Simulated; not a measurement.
# Co6MgP4, revPBE: a self-consistent calculation at fixed positions

Program: an electronic-structure code (development build), plane waves with its own PAW datasets. The cell is strained, with displaced atoms. It was generated, and needn't be a real material.

## Input

Lengths are in Å, energies in eV and positions fractional. Keys for the starting density, mixing and convergence are left out.

```yaml
crystal:
  lattice:
    - [3.246399, 5.786892, 0.040611]
    - [-3.150698, 5.731639, 0.01406]
    - [0.013579, 0.016143, 3.395724]
  atoms:
    - { symbol: Co, position: [0.527115, 0.94269, 0.003387] }
    - { symbol: Co, position: [0.929501, 0.547031, 0.002661] }
    - { symbol: Co, position: [0.534945, 0.535766, 0.024298] }
    - { symbol: Co, position: [0.216221, 0.579563, 0.485733] }
    - { symbol: Co, position: [0.592457, 0.19852, 0.483637] }
    - { symbol: Co, position: [0.186226, 0.201651, 0.490366] }
    - { symbol: Mg, position: [0.001831, 0.987342, 0.021108] }
    - { symbol: P, position: [0.810422, 0.372563, 0.518054] }
    - { symbol: P, position: [0.38051, 0.791534, 0.521903] }
    - { symbol: P, position: [0.795441, 0.828016, 0.501386] }
    - { symbol: P, position: [0.343577, 0.324753, 0.974303] }
kpoints:
  mp_grid: { grid: [3, 3, 5], shift: [0.5, 0.5, 0.5] }
magnetization:
  spin_polarized: false
scf:
  occupations: { method: gaussian, width: 0.0168 }
  lower_state_search: "off"
hamiltonian:
  pseudopotentials: { kind: paw }
  xc: revpbe
basis:
  ecutwfc: 420
```

## Result

- Free energy: -35741.5061 eV per cell, -3249.2278 eV per atom (its zero depends on the PAW datasets)
- Energy extrapolated to zero smearing: -35741.5055 eV per cell
- Valence electrons: 132
- k-points at the start of the run: 23
- Spin: not polarised

Electrons near each atom are the smooth valence density's integral over a sphere (radii in Å: Co 1.39, Mg 1.40, P 1.39). The spheres may overlap, only waves up to 11 Å⁻¹ are summed, and the values aren't ionic charges.

| Atom | Electrons |
|---|---|
| Co 1 | 17.48 |
| Co 2 | 17.27 |
| Co 3 | 17.50 |
| Co 4 | 17.51 |
| Co 5 | 17.70 |
| Co 6 | 17.37 |
| Mg 7 | 9.04 |
| P 8 | 5.19 |
| P 9 | 5.23 |
| P 10 | 5.33 |
| P 11 | 5.78 |

Long-wave Fourier components of the smooth valence density, as its integral over the cell times exp(-iG·r), in electrons:

| h k l | d, Å | Re | Im |
|---|---|---|---|
| 1 1 0 | 5.758 | -12.5 | 7.73 |
| 1 0 0 | 5.632 | -13.6 | -6.97 |
| 0 1 0 | 5.552 | -12.2 | -7.02 |
| 0 0 1 | 3.396 | 2.89 | -6.00 |
| 2 1 0 | 3.316 | -8.98 | -2.95 |
| 1 2 0 | 3.267 | -8.49 | -0.30 |
| 1 -1 0 | 3.198 | -6.03 | 0.81 |
| 1 1 1 | 2.937 | -3.81 | -23.9 |
| 1 0 1 | 2.923 | -4.46 | 24.8 |
| 1 1 -1 | 2.913 | -6.00 | -19.4 |
| 0 1 -1 | 2.900 | -2.39 | 24.6 |
| 0 1 1 | 2.894 | -3.56 | 26.6 |
| 1 0 -1 | 2.893 | -3.73 | 22.1 |
| 2 2 0 | 2.879 | 16.0 | 19.0 |

This state isn't known to be the ground state.
